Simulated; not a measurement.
# Pb2Bi2Cl2O3, r2SCAN with spin-orbit coupling: a self-consistent calculation at fixed positions

Program: an electronic-structure code (development build), plane waves with its own PAW datasets. The cell is a crystal's, with a point defect. It was generated, and needn't be a real material.

## Input

Lengths are in Å, energies in eV and positions fractional. Keys for the starting density, mixing and convergence are left out.

```yaml
crystal:
  lattice:
    - [-5.570356, -0.016411, -0.013752]
    - [-0.01626, -5.669351, -0.051792]
    - [2.80036, 0.06592, 6.090669]
  atoms:
    - { symbol: Pb, position: [0.380337, 0.753082, 0.751398] }
    - { symbol: Pb, position: [0.611107, 0.267938, 0.215592] }
    - { symbol: Bi, position: [0.081511, 0.771376, 0.17478] }
    - { symbol: Bi, position: [0.892312, 0.256594, 0.814685] }
    - { symbol: Cl, position: [0.740406, 0.746634, 0.519973] }
    - { symbol: Cl, position: [0.215052, 0.255759, 0.471326] }
    - { symbol: O, position: [0.734302, 0.027437, 0.986392] }
    - { symbol: O, position: [0.289126, 0.009702, 0.035829] }
    - { symbol: O, position: [0.763207, 0.485569, 0.994594] }
kpoints:
  mp_grid: { grid: [4, 3, 3], shift: [0.5, 0.0, 0.0] }
magnetization:
  noncollinear: true
  spin_orbit: true
scf:
  occupations: { method: methfessel_paxton, width: 0.0339 }
hamiltonian:
  pseudopotentials: { kind: paw_fr }
  xc: r2scan
total_charge: 2
basis:
  ecutwfc: 500
```

## Result

- Free energy: -52419.7110 eV per cell, -5824.4123 eV per atom (its zero depends on the PAW datasets)
- Energy extrapolated to zero smearing: -52419.7110 eV per cell
- Valence electrons: 88
- k-points at the start of the run: 18
- Spin: spinor wavefunctions, with every site's spin moment under 0.01 μB

Electrons near each atom are the smooth valence density's integral over a sphere (radii in Å: Pb 1.40, Bi 1.40, Cl 1.28, O 0.95). The spheres may overlap, only waves up to 11 Å⁻¹ are summed, and the values aren't ionic charges.

| Atom | Electrons |
|---|---|
| Pb 1 | 11.68 |
| Pb 2 | 11.82 |
| Bi 3 | 12.49 |
| Bi 4 | 12.62 |
| Cl 5 | 6.10 |
| Cl 6 | 6.10 |
| O 7 | 5.61 |
| O 8 | 5.57 |
| O 9 | 5.64 |

Long-wave Fourier components of the smooth valence density, as its integral over the cell times exp(-iG·r), in electrons:

| h k l | d, Å | Re | Im |
|---|---|---|---|
| 0 0 1 | 6.083 | 17.8 | -0.34 |
| 0 1 0 | 5.668 | 5.31 | -1.89 |
| 1 0 -1 | 5.074 | 4.87 | 7.71 |
| 1 0 0 | 5.055 | 2.17 | 6.90 |
| 0 1 -1 | 4.186 | 7.86 | -1.92 |
| 0 1 1 | 4.109 | 3.50 | -4.27 |
| 1 1 -1 | 3.805 | -11.1 | -2.28 |
| 1 -1 0 | 3.778 | -15.2 | -6.60 |
| 1 1 0 | 3.768 | 13.8 | -6.78 |
| 1 -1 -1 | 3.756 | 12.3 | -4.96 |
| 1 0 -2 | 3.286 | 7.84 | 3.13 |
| 1 0 1 | 3.271 | 2.00 | 5.99 |
| 0 0 2 | 3.042 | -4.83 | -4.22 |
| 1 1 -2 | 2.866 | -31.3 | -1.00 |

This state isn't known to be the ground state.
